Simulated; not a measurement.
# Se6Si2Tl2, a composed functional: a self-consistent calculation at fixed positions

Program: an electronic-structure code (development build), plane waves with its own PAW datasets. The cell is a known structure type with other elements put in, at an estimated volume. It was generated, and needn't be a real material.

## Input

Lengths are in Å, energies in eV and positions fractional. Keys for the starting density, mixing and convergence are left out.

```yaml
crystal:
  lattice:
    - [-2.91176, 0.0, 6.576969]
    - [6.307924, 0.0, 0.0]
    - [1.698082, 6.193656, 3.288484]
  atoms:
    - { symbol: Se, position: [0.07831, 0.09689, 0.86722] }
    - { symbol: Se, position: [0.94553, 0.46411, 0.13278] }
    - { symbol: Si, position: [0.7241, 0.8051, 0.0478] }
    - { symbol: Si, position: [0.7719, 0.3529, 0.9522] }
    - { symbol: Se, position: [0.51661, 0.96001, 0.10538] }
    - { symbol: Se, position: [0.62199, 0.56539, 0.89462] }
    - { symbol: Se, position: [0.69343, 0.57983, 0.33474] }
    - { symbol: Se, position: [0.02817, 0.41457, 0.66526] }
    - { symbol: Tl, position: [0.11348, 0.0855, 0.35108] }
    - { symbol: Tl, position: [0.46456, 0.93658, 0.64892] }
kpoints:
  mp_grid: { grid: [2, 2, 2], shift: [0, 0, 0] }
magnetization:
  spin_polarized: false
scf:
  occupations: { method: fermi_dirac }
hamiltonian:
  pseudopotentials: { kind: paw }
  xc: { exchange: pbe, correlation: pbe, exx: { coeff: 0.073 } }
basis:
  ecutwfc: 420
```

## Result

The hybrid ran on the mesh above. Its free energy and density were then corrected to a 3×4×3 mesh, by adding the change that a PBE run showed between the two meshes.

- Free energy: -56976.6303 eV per cell, -5697.6630 eV per atom (its zero depends on the PAW datasets)
- Valence electrons: 130
- k-points at the start of the run: 6
- Spin: not polarised

Electrons near each atom are the smooth valence density's integral over a sphere (radii in Å: Se 1.40, Si 1.40, Tl 1.40). The spheres may overlap, only waves up to 11 Å⁻¹ are summed, and the values aren't ionic charges.

| Atom | Electrons |
|---|---|
| Se 1 | 15.24 |
| Se 2 | 15.24 |
| Si 3 | 4.70 |
| Si 4 | 4.70 |
| Se 5 | 15.50 |
| Se 6 | 15.50 |
| Se 7 | 15.25 |
| Se 8 | 15.25 |
| Tl 9 | 11.13 |
| Tl 10 | 11.13 |

Long-wave Fourier components of the smooth valence density, as its integral over the cell times exp(-iG·r), in electrons:

| h k l | d, Å | Re | Im |
|---|---|---|---|
| 0 0 1 | 6.194 | 20.1 | 0.00 |
| 1 0 0 | 5.809 | 8.33 | 16.4 |
| 1 0 1 | 5.809 | 8.33 | 16.4 |
| 0 1 0 | 5.229 | -7.96 | -3.33 |
| 0 1 1 | 5.229 | 7.96 | 3.33 |
| 1 -1 1 | 4.156 | -13.1 | 1.58 |
| 1 -1 -1 | 4.156 | 13.1 | -1.58 |
| 1 0 -1 | 3.497 | -15.8 | 4.50 |
| 1 0 2 | 3.497 | -15.8 | 4.50 |
| 2 -1 0 | 3.403 | 14.7 | 10.1 |
| 2 -1 1 | 3.403 | -14.7 | -10.1 |
| 0 1 -1 | 3.357 | -5.87 | -1.47 |
| 0 1 2 | 3.357 | 5.87 | 1.47 |
| 2 0 1 | 3.288 | 17.5 | 8.60 |

This state isn't known to be the ground state.
